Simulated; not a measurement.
# Cu2O4H4, a composed functional: a self-consistent calculation at fixed positions

Program: an electronic-structure code (development build), plane waves with its own PAW datasets. The cell is strained, with displaced atoms. It was generated, and needn't be a real material.

## Input

Lengths are in Å, energies in eV and positions fractional. Keys for the starting density, mixing and convergence are left out.

```yaml
crystal:
  lattice:
    - [2.933825, 0.001907, -0.002586]
    - [1.463485, -5.313333, -0.008282]
    - [0.004613, -0.006936, -5.314358]
  atoms:
    - { symbol: Cu, position: [0.174321, 0.651591, 0.736792] }
    - { symbol: Cu, position: [0.824932, 0.380077, 0.249988] }
    - { symbol: O, position: [0.578152, 0.883662, 0.76716] }
    - { symbol: O, position: [0.465418, 0.135886, 0.255956] }
    - { symbol: O, position: [0.79736, 0.404801, 0.803566] }
    - { symbol: O, position: [0.20603, 0.602735, 0.297869] }
    - { symbol: H, position: [0.516067, 0.98394, 0.589498] }
    - { symbol: H, position: [0.479594, 0.012924, 0.10336] }
    - { symbol: H, position: [0.900243, 0.207089, 0.793329] }
    - { symbol: H, position: [0.101728, 0.812744, 0.299221] }
kpoints:
  mp_grid: { grid: [6, 4, 4], shift: [0.0, 0.0, 0.5] }
magnetization:
  spin_polarized: false
scf:
  occupations: { method: fermi_dirac }
  lower_state_search: "off"
hamiltonian:
  pseudopotentials: { kind: paw }
  xc: { exchange: { rpbe: 0.82, pbe: 0.18 }, correlation: lyp }
basis:
  ecutwfc: 420
```

## Result

- Free energy: -15598.0906 eV per cell, -1559.8091 eV per atom (its zero depends on the PAW datasets)
- Energy extrapolated to zero smearing: -15598.0220 eV per cell
- Valence electrons: 66
- k-points at the start of the run: 48
- Spin: not polarised

Electrons near each atom are the smooth valence density's integral over a sphere (radii in Å: Cu 1.40, O 0.95, H 0.66). The spheres may overlap, only waves up to 11 Å⁻¹ are summed, and the values aren't ionic charges.

| Atom | Electrons |
|---|---|
| Cu 1 | 19.01 |
| Cu 2 | 19.15 |
| O 3 | 5.77 |
| O 4 | 5.78 |
| O 5 | 5.76 |
| O 6 | 5.75 |
| H 7 | 0.81 |
| H 8 | 0.86 |
| H 9 | 0.86 |
| H 10 | 0.75 |

Long-wave Fourier components of the smooth valence density, as its integral over the cell times exp(-iG·r), in electrons:

| h k l | d, Å | Re | Im |
|---|---|---|---|
| 0 0 1 | 5.314 | -0.89 | -0.17 |
| 0 1 0 | 5.314 | -21.7 | 1.93 |
| 0 1 1 | 3.763 | -23.3 | -0.27 |
| 0 1 -1 | 3.753 | 24.8 | -5.43 |
| 1 0 0 | 2.829 | 7.10 | 1.10 |
| 1 1 0 | 2.827 | 5.40 | 0.36 |
| 0 0 2 | 2.657 | -42.2 | 3.44 |
| 0 2 0 | 2.657 | -0.91 | 0.70 |
| 1 1 1 | 2.498 | -14.6 | -2.08 |
| 1 0 1 | 2.498 | 12.6 | 4.10 |
| 1 0 -1 | 2.496 | -13.9 | 3.06 |
| 1 1 -1 | 2.494 | 13.0 | -5.06 |
| 0 1 2 | 2.379 | 17.8 | -3.45 |
| 0 2 1 | 2.379 | 11.7 | -0.44 |

This state isn't known to be the ground state.
